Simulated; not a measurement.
# Cu30P10, r2SCAN: a self-consistent calculation at fixed positions

Program: an electronic-structure code (development build), plane waves with its own PAW datasets. The cell is a slab in vacuum. It was generated, and needn't be a real material.

## Input

Lengths are in Å, energies in eV and positions fractional. Keys for the starting density, mixing and convergence are left out.

```yaml
crystal:
  lattice:
    - [4.134125, 0.0, 0.0]
    - [-2.084259, -3.58489, 0.0]
    - [0.0, 0.0, 52.29965218]
  atoms:
    - { symbol: Cu, position: [0.945282, 0.999187, 0.25008203] }
    - { symbol: Cu, position: [0.997622, 0.013611, 0.39332025] }
    - { symbol: Cu, position: [0.008645, 0.03074, 0.53147437] }
    - { symbol: Cu, position: [0.002366, 0.030721, 0.66444298] }
    - { symbol: Cu, position: [0.99077, 0.027585, 0.80877841] }
    - { symbol: Cu, position: [0.953683, 0.990149, 0.19873583] }
    - { symbol: Cu, position: [0.935165, 0.000473, 0.33427253] }
    - { symbol: Cu, position: [0.033023, 0.020559, 0.47054192] }
    - { symbol: Cu, position: [0.012702, 0.012409, 0.61202788] }
    - { symbol: Cu, position: [0.068941, 0.031718, 0.7523947] }
    - { symbol: P, position: [0.659546, 0.332219, 0.25729844] }
    - { symbol: P, position: [0.684648, 0.326884, 0.40130681] }
    - { symbol: P, position: [0.685606, 0.386131, 0.54343959] }
    - { symbol: P, position: [0.634846, 0.324009, 0.68274117] }
    - { symbol: P, position: [0.647652, 0.359164, 0.82019822] }
    - { symbol: P, position: [0.319236, 0.676321, 0.18250691] }
    - { symbol: P, position: [0.360944, 0.683364, 0.3221456] }
    - { symbol: P, position: [0.346127, 0.626108, 0.45767864] }
    - { symbol: P, position: [0.345641, 0.69406, 0.59914268] }
    - { symbol: P, position: [0.338618, 0.700824, 0.74080131] }
    - { symbol: Cu, position: [0.680433, 0.294687, 0.16252498] }
    - { symbol: Cu, position: [0.64937, 0.337953, 0.30353679] }
    - { symbol: Cu, position: [0.622801, 0.31548, 0.44086777] }
    - { symbol: Cu, position: [0.654051, 0.3451, 0.5833669] }
    - { symbol: Cu, position: [0.674534, 0.36344, 0.72025844] }
    - { symbol: Cu, position: [0.340544, 0.659508, 0.28236721] }
    - { symbol: Cu, position: [0.295587, 0.637635, 0.42093518] }
    - { symbol: Cu, position: [0.336177, 0.642132, 0.56013626] }
    - { symbol: Cu, position: [0.348707, 0.662131, 0.69803092] }
    - { symbol: Cu, position: [0.335279, 0.706192, 0.83747502] }
    - { symbol: Cu, position: [0.624803, 0.280023, 0.21527902] }
    - { symbol: Cu, position: [0.660185, 0.33121, 0.354883] }
    - { symbol: Cu, position: [0.604399, 0.300928, 0.49523794] }
    - { symbol: Cu, position: [0.720387, 0.399594, 0.63346971] }
    - { symbol: Cu, position: [0.685196, 0.355623, 0.77091763] }
    - { symbol: Cu, position: [0.353359, 0.674044, 0.22799338] }
    - { symbol: Cu, position: [0.283425, 0.61339, 0.36751331] }
    - { symbol: Cu, position: [0.338664, 0.670406, 0.50530016] }
    - { symbol: Cu, position: [0.366499, 0.701507, 0.6473562] }
    - { symbol: Cu, position: [0.345757, 0.711783, 0.7849914] }
kpoints:
  mp_grid: { grid: [5, 5, 1], shift: [0.5, 0.5, 0.0] }
magnetization:
  spin_polarized: false
scf:
  occupations: { method: gaussian, width: 0.1058 }
  lower_state_search: "off"
hamiltonian:
  pseudopotentials: { kind: paw }
  xc: r2scan
efield:
  axis: 3
  dipole_correction: true
basis:
  ecutwfc: 500
```

## Result

- Free energy: -206521.3981 eV per cell, -5163.0350 eV per atom (its zero depends on the PAW datasets)
- Energy extrapolated to zero smearing: -206521.3710 eV per cell
- Valence electrons: 620
- k-points at the start of the run: 13
- Spin: not polarised

Electrons near each atom are the smooth valence density's integral over a sphere (radii in Å: Cu 1.40, P 1.39). The spheres may overlap, only waves up to 11 Å⁻¹ are summed, and the values aren't ionic charges.

| Atom | Electrons |
|---|---|
| Cu 1 | 18.74 |
| Cu 2 | 18.62 |
| Cu 3 | 18.57 |
| Cu 4 | 18.60 |
| Cu 5 | 18.58 |
| Cu 6 | 18.65 |
| Cu 7 | 18.74 |
| Cu 8 | 18.60 |
| Cu 9 | 18.64 |
| Cu 10 | 18.70 |
| P 11 | 4.82 |
| P 12 | 5.02 |
| P 13 | 4.90 |
| P 14 | 5.05 |
| P 15 | 4.56 |
| P 16 | 4.53 |
| P 17 | 5.04 |
| P 18 | 5.26 |
| P 19 | 5.02 |
| P 20 | 4.83 |
| Cu 21 | 18.19 |
| Cu 22 | 18.63 |
| Cu 23 | 18.97 |
| Cu 24 | 18.92 |
| Cu 25 | 18.99 |
| Cu 26 | 18.73 |
| Cu 27 | 19.10 |
| Cu 28 | 18.96 |
| Cu 29 | 18.77 |
| Cu 30 | 18.30 |
| Cu 31 | 18.88 |
| Cu 32 | 18.71 |
| Cu 33 | 18.56 |
| Cu 34 | 18.61 |
| Cu 35 | 18.69 |
| Cu 36 | 18.75 |
| Cu 37 | 18.61 |
| Cu 38 | 18.54 |
| Cu 39 | 18.70 |
| Cu 40 | 18.69 |

Long-wave Fourier components of the smooth valence density, as its integral over the cell times exp(-iG·r), in electrons:

| h k l | d, Å | Re | Im |
|---|---|---|---|
| 0 0 1 | 52.300 | -233 | 1.41 |
| 0 0 2 | 26.150 | -135 | 1.24 |
| 0 0 3 | 17.433 | -24.8 | 0.69 |
| 0 0 4 | 13.075 | 43.6 | 1.15 |
| 0 0 5 | 10.460 | 70.8 | -6.82 |
| 0 0 6 | 8.717 | 27.3 | 1.77 |
| 0 0 7 | 7.471 | -69.0 | -0.12 |
| 0 0 8 | 6.537 | 0.36 | 4.59 |
| 0 0 9 | 5.811 | 4.04 | 7.25 |
| 0 0 10 | 5.230 | -4.08 | -12.4 |
| 0 0 11 | 4.755 | -0.58 | -6.57 |
| 0 0 12 | 4.358 | 7.27 | 6.48 |
| 0 0 13 | 4.023 | 0.01 | 8.89 |
| 0 0 14 | 3.736 | 56.1 | 2.89 |

This state isn't known to be the ground state.
